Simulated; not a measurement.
# Na4O4Hg2, PBE: a self-consistent calculation at fixed positions

Program: an electronic-structure code (development build), plane waves with its own PAW datasets. The cell is disordered. It was generated, and needn't be a real material.

## Input

Lengths are in Å, energies in eV and positions fractional. Keys for the starting density, mixing and convergence are left out.

```yaml
crystal:
  lattice:
    - [5.252135, -1.104135, 0.911308]
    - [-0.591388, 6.406985, -0.954794]
    - [0.867705, 0.078732, 5.177046]
  atoms:
    - { symbol: Na, position: [0.557627, 0.165897, 0.970257] }
    - { symbol: Na, position: [0.870623, 0.85429, 0.518376] }
    - { symbol: Na, position: [0.826202, 0.370636, 0.43161] }
    - { symbol: Na, position: [0.924123, 0.628295, 0.957048] }
    - { symbol: O, position: [0.164853, 0.187685, 0.324312] }
    - { symbol: O, position: [0.875016, 0.985442, 0.987181] }
    - { symbol: O, position: [0.116805, 0.238245, 0.019375] }
    - { symbol: O, position: [0.343635, 0.851047, 0.596946] }
    - { symbol: Hg, position: [0.444367, 0.714416, 0.997557] }
    - { symbol: Hg, position: [0.297491, 0.410142, 0.640444] }
kpoints:
  mp_grid: { grid: [4, 3, 4], shift: [0.0, 0.0, 0.0] }
magnetization:
  spin_polarized: false
scf:
  occupations: { method: fermi_dirac }
  lower_state_search: "off"
hamiltonian:
  pseudopotentials: { kind: paw }
  xc: pbe
basis:
  ecutwfc: 420
```

## Result

- Free energy: -35833.6010 eV per cell, -3583.3601 eV per atom (its zero depends on the PAW datasets)
- Energy extrapolated to zero smearing: -35833.5452 eV per cell
- Valence electrons: 100
- k-points at the start of the run: 26
- Spin: not polarised

Electrons near each atom are the smooth valence density's integral over a sphere (radii in Å: Na 1.40, O 0.95, Hg 1.40). The spheres may overlap, only waves up to 11 Å⁻¹ are summed, and the values aren't ionic charges.

| Atom | Electrons |
|---|---|
| Na 1 | 8.34 |
| Na 2 | 8.31 |
| Na 3 | 8.36 |
| Na 4 | 8.44 |
| O 5 | 5.46 |
| O 6 | 5.42 |
| O 7 | 5.39 |
| O 8 | 5.35 |
| Hg 9 | 18.61 |
| Hg 10 | 18.69 |

Long-wave Fourier components of the smooth valence density, as the integral over the cell of the density times exp(-iG·r), in electrons:

| h k l | d, Å | Re | Im |
|---|---|---|---|
| 0 1 0 | 6.172 | -9.16 | 1.62 |
| 0 0 1 | 4.965 | 10.1 | 12.4 |
| 1 0 0 | 4.944 | -4.44 | -11.8 |
| 1 -1 0 | 4.536 | 10.2 | 19.0 |
| 1 0 1 | 4.169 | -1.59 | -3.70 |
| 1 -1 1 | 4.017 | -12.9 | 10.0 |
| 0 1 -1 | 3.966 | 10.1 | 19.5 |
| 0 1 1 | 3.778 | 0.96 | 4.18 |
| 1 1 0 | 3.415 | -3.63 | 2.88 |
| 0 2 0 | 3.086 | -16.0 | 8.08 |
| 1 0 -1 | 3.080 | -18.2 | 10.5 |
| 1 1 1 | 3.077 | -15.1 | -6.95 |
| 1 -2 0 | 3.032 | 6.18 | 0.57 |
| 1 -1 -1 | 2.932 | -3.39 | 2.10 |

This state isn't known to be the ground state.
